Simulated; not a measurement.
# P4O10, PBE: a self-consistent calculation at fixed positions

Program: an electronic-structure code (development build), plane waves with its own PAW datasets. The cell is disordered. It was generated, and needn't be a real material.

## Input

Lengths are in Å, energies in eV and positions fractional. Keys for the starting density, mixing and convergence are left out.

```yaml
crystal:
  lattice:
    - [6.46216, -0.920467, 0.653059]
    - [-0.363559, 5.618077, -0.620657]
    - [-0.742559, 0.454735, 5.41708]
  atoms:
    - { symbol: P, position: [0.921853, 0.202691, 0.690415] }
    - { symbol: P, position: [0.91851, 0.539045, 0.114007] }
    - { symbol: P, position: [0.108593, 0.765241, 0.564831] }
    - { symbol: P, position: [0.627499, 0.874424, 0.949103] }
    - { symbol: O, position: [0.484985, 0.028681, 0.526153] }
    - { symbol: O, position: [0.752598, 0.556668, 0.699755] }
    - { symbol: O, position: [0.442638, 0.598978, 0.60773] }
    - { symbol: O, position: [0.728295, 0.775234, 0.384303] }
    - { symbol: O, position: [0.25644, 0.552168, 0.916362] }
    - { symbol: O, position: [0.294773, 0.1366, 0.818469] }
    - { symbol: O, position: [0.903361, 0.112338, 0.238025] }
    - { symbol: O, position: [0.515967, 0.320759, 0.222033] }
    - { symbol: O, position: [0.378081, 0.721497, 0.261649] }
    - { symbol: O, position: [0.220391, 0.19186, 0.404245] }
kpoints:
  mp_grid: { grid: [3, 3, 4], shift: [0.5, 0.0, 0.5] }
magnetization:
  spin_polarized: false
scf:
  occupations: { method: fermi_dirac }
  lower_state_search: "off"
hamiltonian:
  pseudopotentials: { kind: paw }
  xc: pbe
basis:
  ecutwfc: 420
```

## Result

- Free energy: -8649.9040 eV per cell, -617.8503 eV per atom (its zero depends on the PAW datasets)
- Energy extrapolated to zero smearing: -8649.6688 eV per cell
- Valence electrons: 80
- k-points at the start of the run: 18
- Spin: not polarised

Electrons near each atom are the smooth valence density's integral over a sphere (radii in Å: P 1.39, O 0.95). The spheres may overlap, only waves up to 11 Å⁻¹ are summed, and the values aren't ionic charges.

| Atom | Electrons |
|---|---|
| P 1 | 3.61 |
| P 2 | 3.62 |
| P 3 | 3.57 |
| P 4 | 3.54 |
| O 5 | 5.13 |
| O 6 | 5.24 |
| O 7 | 5.14 |
| O 8 | 5.20 |
| O 9 | 5.20 |
| O 10 | 5.15 |
| O 11 | 5.22 |
| O 12 | 5.10 |
| O 13 | 5.16 |
| O 14 | 5.13 |

Long-wave Fourier components of the smooth valence density, as its integral over the cell times exp(-iG·r), in electrons:

| h k l | d, Å | Re | Im |
|---|---|---|---|
| 1 0 0 | 6.401 | -10.3 | -4.02 |
| 0 1 0 | 5.531 | -1.74 | 2.17 |
| 0 0 1 | 5.479 | -10.4 | -2.45 |
| 1 -1 0 | 4.715 | 7.07 | 4.99 |
| 1 0 -1 | 4.272 | 1.02 | -1.60 |
| 1 0 1 | 4.060 | 8.00 | -1.39 |
| 0 1 -1 | 3.948 | -3.88 | 2.36 |
| 0 1 1 | 3.839 | -7.23 | -7.63 |
| 1 1 0 | 3.801 | -3.55 | -4.95 |
| 1 -1 -1 | 3.599 | -9.71 | 4.13 |
| 1 -1 1 | 3.549 | 0.32 | 0.95 |
| 2 0 0 | 3.200 | -5.27 | 11.1 |
| 1 1 -1 | 3.199 | -0.28 | 11.7 |
| 2 -1 0 | 3.070 | 2.98 | 3.71 |

This state isn't known to be the ground state.
